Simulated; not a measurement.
# NaF6P, PBEsol with spin-orbit coupling: a self-consistent calculation at fixed positions

Program: an electronic-structure code (development build), plane waves with its own PAW datasets. The cell is a known structure type with other elements put in, at an estimated volume, with no exact symmetry. It was generated, and needn't be a real material.

## Input

Lengths are in Å, energies in eV and positions fractional. Keys for the starting density, mixing and convergence are left out.

```yaml
crystal:
  lattice:
    - [0.03434213, 3.73540847, 3.7509935]
    - [3.68279305, -0.03947371, 3.82480935]
    - [3.71062202, 3.83705328, -0.06730268]
  atoms:
    - { symbol: Na, position: [0.52014, 0.486503, 0.489954] }
    - { symbol: F, position: [0.805074, 0.207596, 0.180058] }
    - { symbol: F, position: [0.222046, 0.775436, 0.204874] }
    - { symbol: F, position: [0.215275, 0.802945, 0.795945] }
    - { symbol: F, position: [0.792788, 0.186525, 0.817107] }
    - { symbol: F, position: [0.185875, 0.199167, 0.805889] }
    - { symbol: F, position: [0.801355, 0.802129, 0.198056] }
    - { symbol: P, position: [0.003157, 0.990987, 0.007021] }
kpoints:
  mp_grid: { grid: [4, 4, 4], shift: [0.0, 0.0, 0.0] }
magnetization:
  noncollinear: true
  spin_orbit: true
scf:
  occupations: { method: fermi_dirac }
hamiltonian:
  pseudopotentials: { kind: paw_fr }
  xc: pbesol
basis:
  ecutwfc: 420
```

## Result

- Free energy: -7021.5092 eV per cell, -877.6887 eV per atom (its zero depends on the PAW datasets)
- Energy extrapolated to zero smearing: -7021.5092 eV per cell
- Valence electrons: 56
- k-points at the start of the run: 36
- Spin: spinor wavefunctions, with every site's spin moment under 0.01 μB

Electrons near each atom are the smooth valence density's integral over a sphere (radii in Å: Na 1.40, F 0.96, P 1.39). The spheres may overlap, only waves up to 11 Å⁻¹ are summed, and the values aren't ionic charges.

| Atom | Electrons |
|---|---|
| Na 1 | 8.38 |
| F 2 | 7.03 |
| F 3 | 6.88 |
| F 4 | 6.99 |
| F 5 | 6.97 |
| F 6 | 6.98 |
| F 7 | 6.97 |
| P 8 | 15.40 |

Long-wave Fourier components of the smooth valence density, as its integral over the cell times exp(-iG·r), in electrons:

| h k l | d, Å | Re | Im |
|---|---|---|---|
| 0 0 1 | 4.424 | 8.17 | -0.56 |
| 0 1 0 | 4.380 | 6.31 | -0.24 |
| 1 1 1 | 4.324 | 7.69 | -0.16 |
| 1 0 0 | 4.271 | 5.81 | 0.70 |
| 1 1 0 | 3.820 | 24.1 | -0.85 |
| 1 0 1 | 3.804 | 23.4 | 1.06 |
| 0 1 1 | 3.679 | 23.6 | 1.09 |
| 0 1 -1 | 2.747 | 1.43 | -2.53 |
| 1 1 2 | 2.667 | 1.97 | 0.74 |
| 1 2 1 | 2.653 | 1.58 | 2.24 |
| 1 0 -1 | 2.647 | 1.54 | -0.23 |
| 2 1 1 | 2.647 | 0.90 | -1.66 |
| 1 -1 0 | 2.623 | 0.07 | 0.79 |
| 1 0 2 | 2.321 | -5.60 | 1.67 |

This state isn't known to be the ground state.
